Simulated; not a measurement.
# Te6Mo6Ag, a composed functional: a self-consistent calculation at fixed positions

Program: an electronic-structure code (development build), plane waves with its own PAW datasets. The cell is strained, with displaced atoms. It was generated, and needn't be a real material.

## Input

Lengths are in Å, energies in eV and positions fractional. Keys for the starting density, mixing and convergence are left out.

```yaml
crystal:
  lattice:
    - [-0.005295, 4.500689, 0.001229]
    - [8.616343, -2.260422, 0.002826]
    - [4.331778, -0.007217, -7.92773]
  atoms:
    - { symbol: Te, position: [0.901747, 0.77968, 0.646119] }
    - { symbol: Te, position: [0.090753, 0.23281, 0.346034] }
    - { symbol: Mo, position: [0.742789, 0.464443, 0.668035] }
    - { symbol: Mo, position: [0.274554, 0.578133, 0.319881] }
    - { symbol: Ag, position: [0.976059, 0.034744, 0.991685] }
    - { symbol: Mo, position: [0.858152, 0.711147, 0.367847] }
    - { symbol: Mo, position: [0.157198, 0.303555, 0.621161] }
    - { symbol: Te, position: [0.829435, 0.606216, 0.11081] }
    - { symbol: Te, position: [0.222236, 0.371918, 0.90883] }
    - { symbol: Te, position: [0.535672, 0.06059, 0.752773] }
    - { symbol: Te, position: [0.455059, 0.918879, 0.246182] }
    - { symbol: Mo, position: [0.711025, 0.361021, 0.433651] }
    - { symbol: Mo, position: [0.333138, 0.631023, 0.566239] }
kpoints:
  mp_grid: { grid: [4, 3, 3], shift: [0.0, 0.5, 0.5] }
magnetization:
  spin_polarized: false
scf:
  occupations: { method: fermi_dirac }
  lower_state_search: "off"
hamiltonian:
  pseudopotentials: { kind: paw }
  xc:
    exchange: { pbe: { weight: 1.0, kappa: 1.1, mu: 0.1835 } }
    correlation: pbe
basis:
  ecutwfc: 420
```

## Result

- Free energy: -78878.6348 eV per cell, -6067.5873 eV per atom (its zero depends on the PAW datasets)
- Energy extrapolated to zero smearing: -78878.5765 eV per cell
- Valence electrons: 199
- k-points at the start of the run: 19
- Spin: not polarised

Electrons near each atom are the smooth valence density's integral over a sphere (radii in Å: Te 1.40, Mo 1.40, Ag 1.40). The spheres may overlap, only waves up to 11 Å⁻¹ are summed, and the values aren't ionic charges.

| Atom | Electrons |
|---|---|
| Te 1 | 14.23 |
| Te 2 | 14.22 |
| Mo 3 | 13.02 |
| Mo 4 | 13.10 |
| Ag 5 | 18.05 |
| Mo 6 | 13.03 |
| Mo 7 | 12.90 |
| Te 8 | 14.22 |
| Te 9 | 14.19 |
| Te 10 | 14.14 |
| Te 11 | 14.30 |
| Mo 12 | 13.00 |
| Mo 13 | 13.13 |

Long-wave Fourier components of the smooth valence density, as its integral over the cell times exp(-iG·r), in electrons:

| h k l | d, Å | Re | Im |
|---|---|---|---|
| 0 0 1 | 7.929 | -28.1 | -2.00 |
| 0 1 1 | 7.578 | 47.5 | -3.54 |
| 0 1 0 | 7.561 | -21.2 | -0.69 |
| 0 1 2 | 4.511 | 13.7 | -4.38 |
| 0 1 -1 | 4.500 | 9.88 | -8.29 |
| 1 -1 0 | 4.316 | 14.1 | 6.32 |
| 1 0 0 | 4.311 | 22.1 | 1.40 |
| 0 2 1 | 4.307 | 24.4 | 0.04 |
| 1 -1 -1 | 4.030 | 9.23 | -2.65 |
| 1 0 1 | 4.025 | 5.93 | -4.26 |
| 0 0 2 | 3.965 | -6.65 | -0.63 |
| 0 2 2 | 3.789 | -9.92 | -8.59 |
| 0 2 0 | 3.780 | 3.91 | -4.87 |
| 1 -1 1 | 3.589 | 16.5 | 8.87 |

This state isn't known to be the ground state.
